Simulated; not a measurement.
# RuN2C2S2, r2SCAN: a self-consistent calculation at fixed positions

Program: an electronic-structure code (development build), plane waves with its own PAW datasets. The cell is a known structure type with other elements put in, then strained and with its atoms displaced. It was generated, and needn't be a real material.

## Input

Lengths are in Å, energies in eV and positions fractional. Keys for the starting density, mixing and convergence are left out.

```yaml
crystal:
  lattice:
    - [-0.0789, 3.789422, 0.057003]
    - [5.326612, -2.00925, -0.139441]
    - [1.990016, -0.132995, -6.348708]
  atoms:
    - { symbol: Ru, position: [0.004386, 0.998583, 0.997691] }
    - { symbol: "N", position: [0.86208, 0.73959, 0.824736] }
    - { symbol: "N", position: [0.138153, 0.279356, 0.161222] }
    - { symbol: C, position: [0.77528, 0.544304, 0.774588] }
    - { symbol: C, position: [0.233516, 0.476106, 0.200897] }
    - { symbol: S, position: [0.613191, 0.247744, 0.734945] }
    - { symbol: S, position: [0.367651, 0.754556, 0.244964] }
kpoints:
  mp_grid: { grid: [5, 4, 3], shift: [0.0, 0.0, 0.0] }
magnetization:
  spin_polarized: false
scf:
  occupations: { method: cold, width: 0.0834 }
  lower_state_search: "off"
hamiltonian:
  pseudopotentials: { kind: paw }
  xc: r2scan
basis:
  ecutwfc: 500
```

## Result

- Free energy: -8973.7259 eV per cell, -1281.9608 eV per atom (its zero depends on the PAW datasets)
- Energy extrapolated to zero smearing: -8973.7259 eV per cell
- Valence electrons: 46
- k-points at the start of the run: 31
- Spin: not polarised

Electrons near each atom are the smooth valence density's integral over a sphere (radii in Å: Ru 1.40, N 1.02, C 1.06, S 1.32). The spheres may overlap, only waves up to 11 Å⁻¹ are summed, and the values aren't ionic charges.

| Atom | Electrons |
|---|---|
| Ru 1 | 15.03 |
| N 2 | 5.33 |
| N 3 | 5.39 |
| C 4 | 4.75 |
| C 5 | 5.01 |
| S 6 | 5.59 |
| S 7 | 5.78 |

Long-wave Fourier components of the smooth valence density, as its integral over the cell times exp(-iG·r), in electrons:

| h k l | d, Å | Re | Im |
|---|---|---|---|
| 0 0 1 | 6.304 | 19.8 | 0.50 |
| 0 1 0 | 5.010 | 6.03 | 0.56 |
| 0 1 1 | 4.722 | 10.6 | 0.86 |
| 1 -1 0 | 3.579 | 11.9 | -0.38 |
| 1 0 0 | 3.505 | 11.8 | -0.63 |
| 0 1 -1 | 3.427 | 10.2 | -0.22 |
| 1 -1 -1 | 3.319 | -0.48 | -0.41 |
| 1 0 1 | 3.180 | -0.46 | -0.94 |
| 0 1 2 | 3.159 | 7.75 | 0.50 |
| 0 0 2 | 3.152 | -2.99 | -1.36 |
| 1 0 -1 | 2.958 | 23.8 | -1.16 |
| 1 -1 1 | 2.940 | 23.5 | 1.38 |
| 0 2 1 | 2.633 | 9.64 | 0.28 |
| 1 -2 -1 | 2.608 | 3.33 | -0.87 |

This state isn't known to be the ground state.
